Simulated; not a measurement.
# K4F7CrO2Se2, a composed functional: a self-consistent calculation at fixed positions

Program: an electronic-structure code (development build), plane waves with its own PAW datasets. The cell is a crystal's, with a point defect. It was generated, and needn't be a real material.

## Input

Lengths are in Å, energies in eV and positions fractional. Keys for the starting density, mixing and convergence are left out.

```yaml
crystal:
  lattice:
    - [6.423784, 0.00407, 0.036185]
    - [3.207374, -7.150823, 0.05164]
    - [-0.03743, 0.031259, -6.641785]
  atoms:
    - { symbol: K, position: [0.579149, 0.845882, 0.743568] }
    - { symbol: K, position: [0.423728, 0.154812, 0.241872] }
    - { symbol: F, position: [0.653551, 0.220085, 0.544581] }
    - { symbol: F, position: [0.343134, 0.78269, 0.030787] }
    - { symbol: F, position: [0.880467, 0.785213, 0.454924] }
    - { symbol: F, position: [0.133014, 0.214791, 0.951171] }
    - { symbol: F, position: [0.34234, 0.779069, 0.459338] }
    - { symbol: F, position: [0.662228, 0.214364, 0.946795] }
    - { symbol: F, position: [0.125623, 0.20956, 0.554306] }
    - { symbol: Cr, position: [0.870567, 0.789118, 0.054563] }
    - { symbol: O, position: [0.764175, 0.455965, 0.748554] }
    - { symbol: O, position: [0.227787, 0.542447, 0.257086] }
    - { symbol: K, position: [0.255273, 0.493737, 0.753858] }
    - { symbol: K, position: [0.75673, 0.49927, 0.25165] }
    - { symbol: Se, position: [0.8956, 0.220616, 0.738985] }
    - { symbol: Se, position: [0.104812, 0.792535, 0.241721] }
kpoints:
  mp_grid: { grid: [3, 3, 3], shift: [0.5, 0.0, 0.5] }
magnetization:
  spin_polarized: false
scf:
  occupations: { method: cold, width: 0.0328 }
  lower_state_search: "off"
hamiltonian:
  pseudopotentials: { kind: paw }
  xc: { exchange: r2scan, correlation: pbe }
basis:
  ecutwfc: 500
```

## Result

- Free energy: -27309.7395 eV per cell, -1706.8587 eV per atom (its zero depends on the PAW datasets)
- Energy extrapolated to zero smearing: -27309.7378 eV per cell
- Valence electrons: 143
- k-points at the start of the run: 14
- Spin: not polarised

Electrons near each atom are the smooth valence density's integral over a sphere (radii in Å: K 1.40, F 0.96, Cr 1.40, O 0.95, Se 1.40). The spheres may overlap, only waves up to 11 Å⁻¹ are summed, and the values aren't ionic charges.

| Atom | Electrons |
|---|---|
| K 1 | 7.87 |
| K 2 | 7.84 |
| F 3 | 6.72 |
| F 4 | 6.72 |
| F 5 | 6.72 |
| F 6 | 6.72 |
| F 7 | 6.73 |
| F 8 | 6.72 |
| F 9 | 6.74 |
| Cr 10 | 13.70 |
| O 11 | 5.74 |
| O 12 | 5.63 |
| K 13 | 7.81 |
| K 14 | 7.81 |
| Se 15 | 15.73 |
| Se 16 | 16.05 |

Long-wave Fourier components of the smooth valence density, as its integral over the cell times exp(-iG·r), in electrons:

| h k l | d, Å | Re | Im |
|---|---|---|---|
| 0 1 0 | 7.153 | 1.70 | 5.45 |
| 0 0 1 | 6.641 | 5.12 | -1.07 |
| 1 0 0 | 5.863 | 18.3 | 3.68 |
| 1 1 0 | 5.857 | 11.8 | 4.51 |
| 0 1 -1 | 4.890 | -32.3 | 6.96 |
| 0 1 1 | 4.844 | 35.6 | 4.34 |
| 1 1 -1 | 4.424 | -26.7 | 3.88 |
| 1 0 -1 | 4.409 | 20.8 | 4.68 |
| 1 0 1 | 4.381 | -15.0 | -0.65 |
| 1 1 1 | 4.362 | 20.0 | 5.96 |
| 1 -1 0 | 3.831 | -12.6 | -3.22 |
| 1 2 0 | 3.826 | -22.8 | -0.09 |
| 0 2 0 | 3.576 | -52.0 | 4.24 |
| 1 2 -1 | 3.336 | -37.2 | 0.70 |

This state isn't known to be the ground state.
